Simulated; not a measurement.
# Zn2SrSb2, a composed functional: a self-consistent calculation at fixed positions

Program: an electronic-structure code (development build), plane waves with its own PAW datasets. The cell is strained, with displaced atoms. It was generated, and needn't be a real material.

## Input

Lengths are in Å, energies in eV and positions fractional. Keys for the starting density, mixing and convergence are left out.

```yaml
crystal:
  lattice:
    - [2.334479, 4.144337, -0.133424]
    - [-2.194923, 4.063764, -0.051754]
    - [-0.140037, -0.183319, 8.084038]
  atoms:
    - { symbol: Zn, position: [0.34944, 0.336779, 0.652791] }
    - { symbol: Zn, position: [0.70241, 0.637999, 0.369397] }
    - { symbol: Sr, position: [0.980077, 0.034145, 0.011583] }
    - { symbol: Sb, position: [0.325219, 0.30446, 0.27945] }
    - { symbol: Sb, position: [0.676349, 0.660634, 0.719056] }
kpoints:
  mp_grid: { grid: [5, 5, 3], shift: [0.0, 0.5, 0.5] }
magnetization:
  spin_polarized: false
scf:
  occupations: { method: fermi_dirac }
  lower_state_search: "off"
hamiltonian:
  pseudopotentials: { kind: paw }
  xc: { exchange: slater, correlation: pbe }
basis:
  ecutwfc: 420
```

## Result

- Free energy: -22384.1539 eV per cell, -4476.8308 eV per atom (its zero depends on the PAW datasets)
- Energy extrapolated to zero smearing: -22384.1465 eV per cell
- Valence electrons: 64
- k-points at the start of the run: 38
- Spin: not polarised

Electrons near each atom are the smooth valence density's integral over a sphere (radii in Å: Zn 1.40, Sr 1.40, Sb 1.40). The spheres may overlap, only waves up to 11 Å⁻¹ are summed, and the values aren't ionic charges.

| Atom | Electrons |
|---|---|
| Zn 1 | 11.07 |
| Zn 2 | 11.09 |
| Sr 3 | 7.96 |
| Sb 4 | 13.14 |
| Sb 5 | 13.13 |

Long-wave Fourier components of the smooth valence density, as its integral over the cell times exp(-iG·r), in electrons:

| h k l | d, Å | Re | Im |
|---|---|---|---|
| 0 0 1 | 8.074 | -10.8 | 0.32 |
| 1 1 0 | 4.099 | -16.1 | -1.21 |
| 0 0 2 | 4.037 | -18.2 | -0.52 |
| 1 0 0 | 4.019 | -12.2 | 2.18 |
| 0 1 0 | 3.907 | -14.5 | -3.20 |
| 1 1 -1 | 3.722 | 10.1 | -1.74 |
| 1 0 -1 | 3.675 | 17.7 | 1.63 |
| 1 1 1 | 3.591 | 16.3 | 2.21 |
| 0 1 1 | 3.528 | 7.33 | -3.23 |
| 1 0 1 | 3.526 | 6.75 | -3.81 |
| 0 1 -1 | 3.505 | 19.7 | 0.53 |
| 1 1 -2 | 2.942 | 6.64 | 0.98 |
| 1 0 -2 | 2.926 | 21.9 | 0.78 |
| 0 1 2 | 2.819 | 5.43 | 0.63 |

This state isn't known to be the ground state.
